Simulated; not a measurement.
# TaCuN2, PBE: a self-consistent calculation at fixed positions

Program: an electronic-structure code (development build), plane waves with its own PAW datasets. The cell is a slab in vacuum. It was generated, and needn't be a real material.

## Input

Lengths are in Å, energies in eV and positions fractional. Keys for the starting density, mixing and convergence are left out.

```yaml
crystal:
  lattice:
    - [3.084516, 0.0, 0.0]
    - [0.110674, 6.129894, 0.0]
    - [0.0, 0.0, 20.18107092]
  atoms:
    - { symbol: Ta, position: [0.03877, 0.641841, 0.55241003] }
    - { symbol: Cu, position: [0.542811, 0.096222, 0.55419824] }
    - { symbol: "N", position: [0.049462, 0.668212, 0.44580176] }
    - { symbol: "N", position: [0.553714, 0.444301, 0.52097655] }
kpoints:
  mp_grid: { grid: [6, 3, 1], shift: [0.0, 0.5, 0.0] }
magnetization:
  spin_polarized: false
scf:
  occupations: { method: fermi_dirac }
hamiltonian:
  pseudopotentials: { kind: paw }
  xc: pbe
basis:
  ecutwfc: 420
```

## Result

- Free energy: -17318.5410 eV per cell, -4329.6352 eV per atom (its zero depends on the PAW datasets)
- Energy extrapolated to zero smearing: -17318.4825 eV per cell
- Valence electrons: 42
- k-points at the start of the run: 10
- Spin: not polarised

Electrons near each atom are the smooth valence density's integral over a sphere (radii in Å: Ta 1.40, Cu 1.40, N 1.02). The spheres may overlap, only waves up to 11 Å⁻¹ are summed, and the values aren't ionic charges.

| Atom | Electrons |
|---|---|
| Ta 1 | 11.20 |
| Cu 2 | 18.02 |
| N 3 | 4.25 |
| N 4 | 4.71 |

Long-wave Fourier components of the smooth valence density, as the integral over the cell of the density times exp(-iG·r), in electrons:

| h k l | d, Å | Re | Im |
|---|---|---|---|
| 0 0 1 | 20.181 | -39.4 | 9.31 |
| 0 0 2 | 10.091 | 32.3 | -17.1 |
| 0 0 3 | 6.727 | -22.0 | 22.1 |
| 0 1 0 | 6.130 | 1.37 | 0.63 |
| 0 1 1 | 5.865 | 1.14 | 2.48 |
| 0 1 -1 | 5.865 | -3.35 | -3.42 |
| 0 1 2 | 5.239 | -3.91 | -5.40 |
| 0 1 -2 | 5.239 | 4.59 | 5.51 |
| 0 0 4 | 5.045 | 10.7 | -24.1 |
| 0 1 3 | 4.531 | 6.61 | 7.54 |
| 0 1 -3 | 4.531 | -4.93 | -6.76 |
| 0 0 5 | 4.036 | 0.09 | 23.2 |
| 0 1 4 | 3.896 | -8.93 | -8.46 |
| 0 1 -4 | 3.896 | 4.30 | 7.15 |

This state isn't known to be the ground state.
